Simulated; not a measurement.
# Tl3Sn3Mg3, PBEsol: a self-consistent calculation at fixed positions

Program: an electronic-structure code (development build), plane waves with its own PAW datasets. The cell is a known structure type with other elements put in, at an estimated volume, with no exact symmetry. It was generated, and needn't be a real material.

## Input

Lengths are in Å, energies in eV and positions fractional. Keys for the starting density, mixing and convergence are left out.

```yaml
crystal:
  lattice:
    - [3.49241174, 6.54297477, -0.22793062]
    - [-3.99529122, 6.83331264, -0.12172126]
    - [-0.06507688, -0.123692, 4.7078629]
  atoms:
    - { symbol: Tl, position: [0.362002, 0.308463, 0.521062] }
    - { symbol: Tl, position: [0.653593, 0.674309, 0.492224] }
    - { symbol: Sn, position: [0.563549, 0.459685, 0.963318] }
    - { symbol: Sn, position: [0.418987, 0.975938, 0.014308] }
    - { symbol: Sn, position: [0.981487, 0.570844, 0.030944] }
    - { symbol: Tl, position: [0.007475, 0.988781, 0.00433] }
    - { symbol: Mg, position: [0.191885, 0.776806, 0.476239] }
    - { symbol: Mg, position: [0.761132, 0.981293, 0.494747] }
    - { symbol: Mg, position: [0.002876, 0.233765, 0.501416] }
kpoints:
  mp_grid: { grid: [3, 3, 4], shift: [0.0, 0.0, 0.5] }
magnetization:
  spin_polarized: false
scf:
  occupations: { method: gaussian, width: 0.0445 }
  lower_state_search: "off"
hamiltonian:
  pseudopotentials: { kind: paw }
  xc: pbesol
basis:
  ecutwfc: 420
```

## Result

- Free energy: -57471.5667 eV per cell, -6385.7296 eV per atom (its zero depends on the PAW datasets)
- Energy extrapolated to zero smearing: -57471.5637 eV per cell
- Valence electrons: 111
- k-points at the start of the run: 18
- Spin: not polarised

Electrons near each atom are the smooth valence density's integral over a sphere (radii in Å: Tl 1.40, Sn 1.40, Mg 1.40). The spheres may overlap, only waves up to 11 Å⁻¹ are summed, and the values aren't ionic charges.

| Atom | Electrons |
|---|---|
| Tl 1 | 11.33 |
| Tl 2 | 11.39 |
| Sn 3 | 12.09 |
| Sn 4 | 12.13 |
| Sn 5 | 12.08 |
| Tl 6 | 11.45 |
| Mg 7 | 8.94 |
| Mg 8 | 8.93 |
| Mg 9 | 8.80 |

Long-wave Fourier components of the smooth valence density, as its integral over the cell times exp(-iG·r), in electrons:

| h k l | d, Å | Re | Im |
|---|---|---|---|
| 0 1 0 | 6.742 | 2.65 | 5.34 |
| 1 1 0 | 6.666 | 0.61 | -3.31 |
| 1 0 0 | 6.311 | 0.69 | 0.75 |
| 0 0 1 | 4.701 | -2.52 | -1.49 |
| 1 2 0 | 3.956 | 7.55 | 0.88 |
| 1 1 -1 | 3.944 | 2.19 | -8.58 |
| 1 0 -1 | 3.867 | 1.00 | 2.92 |
| 0 1 1 | 3.858 | 1.80 | 1.13 |
| 0 1 -1 | 3.855 | -6.62 | 5.58 |
| 1 1 1 | 3.748 | 1.08 | -2.48 |
| 1 -1 0 | 3.734 | 11.1 | -5.70 |
| 2 1 0 | 3.696 | 8.18 | 0.82 |
| 1 0 1 | 3.680 | -0.68 | -5.47 |
| 0 2 0 | 3.371 | 12.4 | 2.71 |

This state isn't known to be the ground state.
